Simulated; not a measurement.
# O6HfNa2H6, a composed functional: a self-consistent calculation at fixed positions

Program: an electronic-structure code (development build), plane waves with its own PAW datasets. The cell is a known structure type with other elements put in, at an estimated volume, with no exact symmetry. It was generated, and needn't be a real material.

## Input

Lengths are in Å, energies in eV and positions fractional. Keys for the starting density, mixing and convergence are left out.

```yaml
crystal:
  lattice:
    - [3.01650023, 1.73319404, 4.30384792]
    - [-3.22538377, 1.45277776, 4.53880757]
    - [-0.34728975, -3.56462371, 4.55986123]
  atoms:
    - { symbol: O, position: [0.594339, 0.863044, 0.284709] }
    - { symbol: O, position: [0.286671, 0.594462, 0.870302] }
    - { symbol: O, position: [0.87062, 0.283175, 0.58552] }
    - { symbol: O, position: [0.426972, 0.137414, 0.699203] }
    - { symbol: O, position: [0.712116, 0.407022, 0.134336] }
    - { symbol: O, position: [0.146064, 0.704871, 0.41575] }
    - { symbol: Hf, position: [0.494495, 0.511723, 0.487397] }
    - { symbol: Na, position: [0.831554, 0.837024, 0.814236] }
    - { symbol: Na, position: [0.170571, 0.179312, 0.157711] }
    - { symbol: H, position: [0.64198, 0.942701, 0.364616] }
    - { symbol: H, position: [0.375426, 0.646891, 0.948935] }
    - { symbol: H, position: [0.936378, 0.373532, 0.638403] }
    - { symbol: H, position: [0.358368, 0.058104, 0.640639] }
    - { symbol: H, position: [0.640017, 0.360887, 0.065193] }
    - { symbol: H, position: [0.055217, 0.618239, 0.375994] }
kpoints:
  mp_grid: { grid: [4, 4, 4], shift: [0.5, 0.0, 0.0] }
magnetization:
  spin_polarized: false
scf:
  occupations: { method: fermi_dirac, width: 0.0174 }
  lower_state_search: "off"
hamiltonian:
  pseudopotentials: { kind: paw }
  xc: { exchange: { b88: 0.22, rpbe: 0.78 }, correlation: lda }
basis:
  ecutwfc: 420
```

## Result

- Free energy: -22393.1725 eV per cell, -1492.8782 eV per atom (its zero depends on the PAW datasets)
- Energy extrapolated to zero smearing: -22393.1725 eV per cell
- Valence electrons: 86
- k-points at the start of the run: 32
- Spin: not polarised

Electrons near each atom are the smooth valence density's integral over a sphere (radii in Å: O 0.95, Hf 1.40, Na 1.40, H 0.66). The spheres may overlap, only waves up to 11 Å⁻¹ are summed, and the values aren't ionic charges.

| Atom | Electrons |
|---|---|
| O 1 | 6.00 |
| O 2 | 5.87 |
| O 3 | 5.95 |
| O 4 | 6.01 |
| O 5 | 6.04 |
| O 6 | 6.00 |
| Hf 7 | 24.65 |
| Na 8 | 8.38 |
| Na 9 | 8.36 |
| H 10 | 1.12 |
| H 11 | 1.04 |
| H 12 | 1.15 |
| H 13 | 1.18 |
| H 14 | 1.49 |
| H 15 | 1.04 |

Long-wave Fourier components of the smooth valence density, as its integral over the cell times exp(-iG·r), in electrons:

| h k l | d, Å | Re | Im |
|---|---|---|---|
| 1 0 0 | 4.951 | -19.6 | -0.44 |
| 0 0 1 | 4.877 | -19.7 | -1.24 |
| 0 1 0 | 4.838 | -19.4 | 1.07 |
| 0 1 1 | 4.473 | 15.5 | 0.70 |
| 1 1 1 | 4.453 | -34.0 | -1.37 |
| 1 0 1 | 3.991 | 15.2 | 2.04 |
| 1 1 0 | 3.977 | 15.7 | 0.11 |
| 1 0 -1 | 3.118 | 17.5 | -1.88 |
| 1 -1 0 | 3.104 | 16.3 | 3.34 |
| 0 1 -1 | 2.892 | 16.6 | -4.16 |
| 1 1 2 | 2.866 | 9.28 | 1.87 |
| 1 2 1 | 2.846 | 7.61 | 0.04 |
| 1 -1 -1 | 2.762 | -5.05 | -0.50 |
| 2 1 1 | 2.748 | 8.05 | 1.99 |

This state isn't known to be the ground state.
